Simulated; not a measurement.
# Ge2S2Zn2, r2SCAN: a self-consistent calculation at fixed positions

Program: an electronic-structure code (development build), plane waves with its own PAW datasets. The cell is a known structure type with other elements put in, at an estimated volume. It was generated, and needn't be a real material.

## Input

Lengths are in Å, energies in eV and positions fractional. Keys for the starting density, mixing and convergence are left out.

```yaml
crystal:
  lattice:
    - [4.036902, 0.0, 0.0]
    - [-2.018451, 3.496064, 0.0]
    - [0.0, 0.0, 8.744961]
  atoms:
    - { symbol: Ge, position: [0.3333, 0.6667, 0.25] }
    - { symbol: Ge, position: [0.6666, 0.3333, 0.75] }
    - { symbol: S, position: [0.0, 0.0, 0.0] }
    - { symbol: S, position: [0.0, 0.0, 0.5] }
    - { symbol: Zn, position: [0.3333, 0.6667, 0.75] }
    - { symbol: Zn, position: [0.6666, 0.3333, 0.25] }
kpoints:
  mp_grid: { grid: [5, 5, 2], shift: [0.0, 0.0, 0.5] }
magnetization:
  spin_polarized: false
scf:
  occupations: { method: gaussian, width: 0.1996 }
  lower_state_search: "off"
hamiltonian:
  pseudopotentials: { kind: paw }
  xc: r2scan
basis:
  ecutwfc: 500
```

## Result

- Free energy: -17065.6065 eV per cell, -2844.2677 eV per atom (its zero depends on the PAW datasets)
- Energy extrapolated to zero smearing: -17065.5562 eV per cell
- Valence electrons: 64
- k-points at the start of the run: 9
- Spin: not polarised

Electrons near each atom are the smooth valence density's integral over a sphere (radii in Å: Ge 1.40, S 1.32, Zn 1.40). The spheres may overlap, only waves up to 11 Å⁻¹ are summed, and the values aren't ionic charges.

| Atom | Electrons |
|---|---|
| Ge 1 | 12.84 |
| Ge 2 | 12.84 |
| S 3 | 5.01 |
| S 4 | 5.01 |
| Zn 5 | 11.41 |
| Zn 6 | 11.41 |

Long-wave Fourier components of the smooth valence density, as its integral over the cell times exp(-iG·r), in electrons:

| h k l | d, Å | Re | Im |
|---|---|---|---|
| 0 0 2 | 4.372 | -34.4 | 0.00 |
| 0 1 0 | 3.496 | -12.9 | 0.00 |
| 1 0 0 | 3.496 | -12.9 | -0.01 |
| 1 -1 0 | 3.496 | -12.9 | -0.01 |
| 0 1 1 | 3.246 | 2.14 | 0.00 |
| 0 1 -1 | 3.246 | -2.14 | 0.00 |
| 1 0 1 | 3.246 | -2.14 | 0.00 |
| 1 0 -1 | 3.246 | 2.14 | 0.00 |
| 1 -1 1 | 3.246 | 2.14 | 0.00 |
| 1 -1 -1 | 3.246 | -2.14 | 0.00 |
| 0 1 2 | 2.731 | 21.3 | 0.00 |
| 0 1 -2 | 2.731 | 21.3 | 0.00 |
| 1 0 2 | 2.731 | 21.3 | 0.01 |
| 1 0 -2 | 2.731 | 21.3 | 0.01 |

This state isn't known to be the ground state.
